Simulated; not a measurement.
# PtCoF6, r2SCAN +U: a self-consistent calculation at fixed positions

Program: an electronic-structure code (development build), plane waves with its own PAW datasets. The cell is strained, with displaced atoms. It was generated, and needn't be a real material.

## Input

Lengths are in Å, energies in eV and positions fractional. Keys for the starting density, mixing and convergence are left out.

```yaml
crystal:
  lattice:
    - [4.962742, -0.002145, -0.041957]
    - [-2.483229, 4.31234, 0.011514]
    - [-0.03739, -2.884237, 4.575395]
  atoms:
    - { symbol: Pt, position: [0.00591, 0.04239, 0.012946] }
    - { symbol: Co, position: [0.459418, 0.938655, 0.53416] }
    - { symbol: F, position: [0.267111, 0.917662, 0.734979] }
    - { symbol: F, position: [0.894273, 0.132727, 0.754889] }
    - { symbol: F, position: [0.694088, 0.523931, 0.78279] }
    - { symbol: F, position: [0.750797, 0.119899, 0.270681] }
    - { symbol: F, position: [0.184651, 0.876036, 0.268827] }
    - { symbol: F, position: [0.320608, 0.44096, 0.218721] }
kpoints:
  mp_grid: { grid: [5, 5, 4], shift: [0.0, 0.5, 0.5] }
magnetization:
  spin_polarized: true
scf:
  occupations: { method: fermi_dirac }
hamiltonian:
  pseudopotentials: { kind: paw }
  xc: r2scan
  hubbard:
    projectors: all-electron-ortho-atomic
    sites: [{ species: Co, l: d, u: 4.96, j: 0.55 }]
basis:
  ecutwfc: 500
```

## Result

- Free energy: -22515.1148 eV per cell, -2814.3894 eV per atom (its zero depends on the PAW datasets)
- Energy extrapolated to zero smearing: -22515.1137 eV per cell
- Valence electrons: 77
- k-points at the start of the run: 50
- Spin: collinear
- Total spin moment of the cell: about 3.0 μB

Electrons near each atom are the smooth valence density's integral over a sphere (radii in Å: Pt 1.40, Co 1.39, F 0.96). The spheres may overlap, only waves up to 11 Å⁻¹ are summed, and the values aren't ionic charges. The spin moments are the program's own, from other spheres that don't overlap.

| Atom | Electrons | Spin moment, μB |
|---|---|---|
| Pt 1 | 18.77 | 0.05 |
| Co 2 | 18.96 | 2.08 |
| F 3 | 7.16 | 0.04 |
| F 4 | 6.85 | 0.03 |
| F 5 | 6.81 | 0.01 |
| F 6 | 6.73 | 0.03 |
| F 7 | 6.77 | 0.03 |
| F 8 | 7.25 | 0.03 |

Eigenvalues of the Hubbard occupation matrices (spin up; spin down):

- Co 2 3d: 0.92 0.98 0.99 0.99 1.00; 0.07 0.08 0.16 0.97 0.99

Long-wave Fourier components of the smooth valence density, as the integral over the cell of the density times exp(-iG·r), in electrons:

| h k l | d, Å | Re | Im |
|---|---|---|---|
| 0 0 1 | 4.569 | 0.30 | 2.00 |
| 1 -1 0 | 4.120 | -3.20 | 3.37 |
| 0 1 -1 | 4.118 | -1.05 | -11.1 |
| 1 0 0 | 4.082 | 1.50 | -5.51 |
| 1 0 -1 | 3.670 | 31.3 | 5.21 |
| 0 1 0 | 3.642 | 30.4 | -0.70 |
| 1 -1 1 | 3.624 | 33.9 | -0.51 |
| 1 -1 -1 | 2.697 | 17.1 | 2.90 |
| 0 1 -2 | 2.688 | 12.0 | 8.77 |
| 1 0 1 | 2.658 | 13.2 | 1.80 |
| 1 -2 1 | 2.488 | 7.59 | -0.04 |
| 1 1 -1 | 2.486 | -1.19 | 7.21 |
| 2 -1 0 | 2.481 | 9.66 | 5.96 |
| 1 0 -2 | 2.329 | 2.66 | -5.49 |

This state isn't known to be the ground state.
